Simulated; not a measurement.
# Pr2O2Br2, r2SCAN: a self-consistent calculation at fixed positions

Program: an electronic-structure code (development build), plane waves with its own PAW datasets. The cell is strained, with displaced atoms. It was generated, and needn't be a real material.

## Input

Lengths are in Å, energies in eV and positions fractional. Keys for the starting density, mixing and convergence are left out.

```yaml
crystal:
  lattice:
    - [4.113332, 0.050906, 0.02931]
    - [0.050906, 4.137362, 0.018222]
    - [0.053811, 0.033453, 7.58164]
  atoms:
    - { symbol: Pr, position: [0.254477, 0.253964, 0.165934] }
    - { symbol: Pr, position: [0.743787, 0.757602, 0.843834] }
    - { symbol: O, position: [0.74464, 0.245417, 0.002786] }
    - { symbol: O, position: [0.253474, 0.738157, 0.002006] }
    - { symbol: Br, position: [0.26408, 0.248321, 0.643698] }
    - { symbol: Br, position: [0.749201, 0.759706, 0.366213] }
kpoints:
  mp_grid: { grid: [5, 4, 3], shift: [0.0, 0.0, 0.5] }
magnetization:
  spin_polarized: false
scf:
  occupations: { method: fermi_dirac, width: 0.0146 }
  lower_state_search: standard
hamiltonian:
  pseudopotentials: { kind: paw }
  xc: r2scan
basis:
  ecutwfc: 500
```

## Result

- Free energy: -20630.5991 eV per cell, -3438.4332 eV per atom (its zero depends on the PAW datasets)
- Energy extrapolated to zero smearing: -20630.5841 eV per cell
- Valence electrons: 52
- k-points at the start of the run: 31
- Spin: not polarised

Electrons near each atom are the smooth valence density's integral over a sphere (radii in Å: Pr 1.40, O 0.95, Br 1.40). The spheres may overlap, only waves up to 11 Å⁻¹ are summed, and the values aren't ionic charges.

| Atom | Electrons |
|---|---|
| Pr 1 | 10.34 |
| Pr 2 | 10.35 |
| O 3 | 5.70 |
| O 4 | 5.70 |
| Br 5 | 6.14 |
| Br 6 | 6.13 |

Long-wave Fourier components of the smooth valence density, as its integral over the cell times exp(-iG·r), in electrons:

| h k l | d, Å | Re | Im |
|---|---|---|---|
| 0 0 1 | 7.581 | 15.4 | -0.28 |
| 0 1 0 | 4.136 | 0.27 | -0.03 |
| 1 0 0 | 4.112 | -1.25 | 0.01 |
| 0 0 2 | 3.790 | 2.53 | 0.17 |
| 0 1 1 | 3.644 | -6.27 | 0.46 |
| 1 0 1 | 3.636 | -6.21 | -0.15 |
| 0 1 -1 | 3.618 | 5.61 | -0.12 |
| 1 0 -1 | 3.594 | 5.52 | 0.48 |
| 1 1 0 | 2.953 | -7.47 | 1.24 |
| 1 -1 0 | 2.881 | 6.94 | 0.76 |
| 1 0 2 | 2.807 | -14.1 | 1.02 |
| 0 1 2 | 2.807 | -14.5 | 1.33 |
| 0 1 -2 | 2.783 | 13.7 | 0.40 |
| 1 0 -2 | 2.768 | 13.7 | 0.70 |

This state isn't known to be the ground state.
